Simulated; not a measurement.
# B4Ti2, a composed functional: a self-consistent calculation at fixed positions

Program: an electronic-structure code (development build), plane waves with its own PAW datasets. The cell is a known structure type with other elements put in, at an estimated volume. It was generated, and needn't be a real material.

## Input

Lengths are in Å, energies in eV and positions fractional. Keys for the starting density, mixing and convergence are left out.

```yaml
crystal:
  lattice:
    - [3.43732408, 0.0, 0.0]
    - [0.0, 3.43732408, 0.0]
    - [0.0, 0.0, 4.95994846]
  atoms:
    - { symbol: B, position: [0.0, 0.5, 0.201] }
    - { symbol: B, position: [0.0, 0.5, 0.701] }
    - { symbol: B, position: [0.5, 0.0, 0.299] }
    - { symbol: B, position: [0.5, 0.0, 0.799] }
    - { symbol: Ti, position: [0.0, 0.0, 0.0], spin: 1.0 }
    - { symbol: Ti, position: [0.5, 0.5, 0.5], spin: -1.0 }
kpoints:
  mp_grid: { grid: [3, 3, 2], shift: [0, 0, 0] }
magnetization:
  spin_polarized: true
scf:
  occupations: { method: fermi_dirac }
hamiltonian:
  pseudopotentials: { kind: paw }
  xc:
    exchange: pbe
    correlation: pbe
    exx: { coeff: 0.429, omega: 0.102 }
basis:
  ecutwfc: 420
```

## Result

The hybrid ran on the mesh above. Its free energy and density were then corrected to a 5×5×4 mesh, by adding the change that a PBE run showed between the two meshes.

- Free energy: -5615.0020 eV per cell, -935.8337 eV per atom (its zero depends on the PAW datasets)
- Valence electrons: 36
- k-points at the start of the run: 6
- Spin: collinear
- Total spin moment of the cell: about -0.1 μB

Electrons near each atom are the smooth valence density's integral over a sphere (radii in Å: B 1.15, Ti 1.40). The spheres may overlap, only waves up to 11 Å⁻¹ are summed, and the values aren't ionic charges. The spin moments are the program's own, from other spheres that don't overlap.

| Atom | Electrons | Spin moment, μB |
|---|---|---|
| B 1 | 2.95 | 0.05 |
| B 2 | 2.94 | -0.06 |
| B 3 | 2.94 | -0.06 |
| B 4 | 2.95 | 0.05 |
| Ti 5 | 12.04 | -0.03 |
| Ti 6 | 12.05 | 0.01 |

Long-wave Fourier components of the smooth valence density, as its integral over the cell times exp(-iG·r), in electrons:

| h k l | d, Å | Re | Im |
|---|---|---|---|
| 0 1 1 | 2.825 | 13.8 | 0.01 |
| 0 1 -1 | 2.825 | 13.8 | -0.01 |
| 1 0 1 | 2.825 | 13.8 | -0.01 |
| 1 0 -1 | 2.825 | 13.8 | 0.01 |
| 0 0 2 | 2.480 | 9.31 | 0.00 |
| 1 1 0 | 2.431 | 8.51 | 0.00 |
| 1 -1 0 | 2.431 | 8.51 | 0.00 |
| 0 1 2 | 2.011 | 0.00 | 1.25 |
| 0 1 -2 | 2.011 | 0.00 | -1.25 |
| 1 0 2 | 2.011 | 0.00 | -1.25 |
| 1 0 -2 | 2.011 | 0.00 | 1.25 |
| 1 1 2 | 1.736 | 8.34 | 0.00 |
| 1 1 -2 | 1.736 | 8.34 | 0.00 |
| 1 -1 2 | 1.736 | 8.34 | 0.00 |

This state isn't known to be the ground state.
